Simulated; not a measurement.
# Eu2Cu10, PBE +U: a self-consistent calculation at fixed positions

Program: an electronic-structure code (development build), plane waves with its own PAW datasets. The cell is a known structure type with other elements put in, at an estimated volume. It was generated, and needn't be a real material.

## Input

Lengths are in Å, energies in eV and positions fractional. Keys for the starting density, mixing and convergence are left out.

```yaml
crystal:
  lattice:
    - [10.27072376, 0.0, 0.0]
    - [-2.56768094, 4.44735711, 0.0]
    - [0.0, 0.0, 4.23371726]
  atoms:
    - { symbol: Eu, position: [0.0, 0.0, 0.0] }
    - { symbol: Eu, position: [0.5, 0.0, 0.0] }
    - { symbol: Cu, position: [0.25, 0.0, 0.5] }
    - { symbol: Cu, position: [0.75, 0.0, 0.5] }
    - { symbol: Cu, position: [0.25, 0.5, 0.5] }
    - { symbol: Cu, position: [0.75, 0.5, 0.5] }
    - { symbol: Cu, position: [0.0, 0.5, 0.5] }
    - { symbol: Cu, position: [0.5, 0.5, 0.5] }
    - { symbol: Cu, position: [0.16665, 0.6667, 0.0] }
    - { symbol: Cu, position: [0.66665, 0.6667, 0.0] }
    - { symbol: Cu, position: [0.3333, 0.3333, 0.0] }
    - { symbol: Cu, position: [0.8333, 0.3333, 0.0] }
kpoints:
  mp_grid: { grid: [2, 4, 4], shift: [0.0, 0.0, 0.5] }
magnetization:
  spin_polarized: true
scf:
  occupations: { method: methfessel_paxton, width: 0.0399 }
hamiltonian:
  pseudopotentials: { kind: paw }
  xc: pbe
  hubbard:
    projectors: all-electron-ortho-atomic
    sites:
      - { species: Cu, l: d, u_eff: 5.76 }
      - { species: Eu, l: f, u_eff: 7.2 }
basis:
  ecutwfc: 420
```

## Result

- Free energy: -83779.8224 eV per cell, -6981.6519 eV per atom (its zero depends on the PAW datasets)
- Energy extrapolated to zero smearing: -83779.8227 eV per cell
- Valence electrons: 224
- k-points at the start of the run: 12
- Spin: collinear

Electrons near each atom are the smooth valence density's integral over a sphere (radii in Å: Eu 1.40, Cu 1.40). The spheres may overlap, only waves up to 11 Å⁻¹ are summed, and the values aren't ionic charges. The spin moments are the program's own, from other spheres that don't overlap.

| Atom | Electrons | Spin moment, μB |
|---|---|---|
| Eu 1 | 14.89 | 6.92 |
| Eu 2 | 14.89 | 6.92 |
| Cu 3 | 18.63 | 0.03 |
| Cu 4 | 18.63 | 0.03 |
| Cu 5 | 18.63 | 0.03 |
| Cu 6 | 18.63 | 0.03 |
| Cu 7 | 18.63 | 0.03 |
| Cu 8 | 18.63 | 0.03 |
| Cu 9 | 18.58 | 0.03 |
| Cu 10 | 18.58 | 0.03 |
| Cu 11 | 18.58 | 0.03 |
| Cu 12 | 18.58 | 0.03 |

Long-wave Fourier components of the smooth valence density, as its integral over the cell times exp(-iG·r), in electrons:

| h k l | d, Å | Re | Im |
|---|---|---|---|
| 0 1 0 | 4.447 | -41.4 | 0.00 |
| 2 0 0 | 4.447 | -41.4 | -0.01 |
| 2 -1 0 | 4.447 | -41.4 | -0.01 |
| 0 0 1 | 4.234 | -8.04 | 0.00 |
| 0 1 1 | 3.066 | 20.0 | 0.00 |
| 0 1 -1 | 3.066 | 20.0 | 0.00 |
| 2 0 1 | 3.066 | 20.0 | -0.01 |
| 2 0 -1 | 3.066 | 20.0 | -0.01 |
| 2 -1 1 | 3.066 | 20.0 | -0.01 |
| 2 -1 -1 | 3.066 | 20.0 | -0.01 |
| 2 1 0 | 2.568 | 43.9 | 0.02 |
| 2 -2 0 | 2.568 | 43.9 | 0.02 |
| 4 -1 0 | 2.568 | 43.9 | 0.03 |
| 0 2 0 | 2.224 | 63.5 | 0.00 |

This state isn't known to be the ground state.
